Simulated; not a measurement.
# ReBr6K2, a composed functional: a self-consistent calculation at fixed positions

Program: an electronic-structure code (development build), plane waves with its own PAW datasets. The cell is a known structure type with other elements put in, at an estimated volume. It was generated, and needn't be a real material.

## Input

Lengths are in Å, energies in eV and positions fractional. Keys for the starting density, mixing and convergence are left out.

```yaml
crystal:
  lattice:
    - [3.571206, 6.185507, 0.0]
    - [-3.571206, 6.185507, 0.0]
    - [0.0, 0.0, 5.565547]
  atoms:
    - { symbol: Re, position: [0.0, 0.0, 0.0] }
    - { symbol: Br, position: [0.3254, 0.8373, 0.2299] }
    - { symbol: Br, position: [0.8373, 0.3254, 0.2299] }
    - { symbol: Br, position: [0.8373, 0.8373, 0.2299] }
    - { symbol: Br, position: [0.1627, 0.1627, 0.7701] }
    - { symbol: Br, position: [0.1627, 0.6746, 0.7701] }
    - { symbol: Br, position: [0.6746, 0.1627, 0.7701] }
    - { symbol: K, position: [0.3333, 0.3334, 0.2955] }
    - { symbol: K, position: [0.6667, 0.6666, 0.7045] }
kpoints:
  mp_grid: { grid: [2, 2, 2], shift: [0, 0, 0] }
magnetization:
  spin_polarized: false
scf:
  occupations: { method: cold, width: 0.0914 }
hamiltonian:
  pseudopotentials: { kind: paw }
  xc: { preset: r2scan0, exx: 0.062 }
basis:
  ecutwfc: 500
```

## Result

The hybrid ran on the mesh above. Its free energy and density were then corrected to a 3×3×3 mesh, by adding the change that an r2SCAN run showed between the two meshes.

- Free energy: -30729.1292 eV per cell, -3414.3477 eV per atom (its zero depends on the PAW datasets)
- Valence electrons: 75
- k-points at the start of the run: 6
- Spin: not polarised

Electrons near each atom are the smooth valence density's integral over a sphere (radii in Å: Re 1.40, Br 1.40, K 1.40). The spheres may overlap, only waves up to 11 Å⁻¹ are summed, and the values aren't ionic charges.

| Atom | Electrons |
|---|---|
| Re 1 | 13.98 |
| Br 2 | 6.25 |
| Br 3 | 6.25 |
| Br 4 | 6.25 |
| Br 5 | 6.25 |
| Br 6 | 6.25 |
| Br 7 | 6.25 |
| K 8 | 7.80 |
| K 9 | 7.80 |

Long-wave Fourier components of the smooth valence density, as the integral over the cell of the density times exp(-iG·r), in electrons:

| h k l | d, Å | Re | Im |
|---|---|---|---|
| 0 1 0 | 6.186 | 11.9 | 0.00 |
| 1 0 0 | 6.186 | 12.0 | 0.00 |
| 1 1 0 | 6.186 | 12.0 | 0.00 |
| 0 0 1 | 5.566 | 12.3 | 0.00 |
| 0 1 1 | 4.137 | 9.60 | 0.00 |
| 0 1 -1 | 4.137 | 16.2 | 0.00 |
| 1 0 1 | 4.137 | 9.60 | 0.00 |
| 1 0 -1 | 4.137 | 16.2 | 0.00 |
| 1 1 1 | 4.137 | 16.2 | 0.00 |
| 1 1 -1 | 4.137 | 9.60 | 0.00 |
| 1 -1 0 | 3.571 | 13.5 | 0.00 |
| 1 2 0 | 3.571 | 13.5 | 0.00 |
| 2 1 0 | 3.571 | 13.5 | 0.00 |
| 0 2 0 | 3.093 | -5.76 | 0.00 |

This state isn't known to be the ground state.
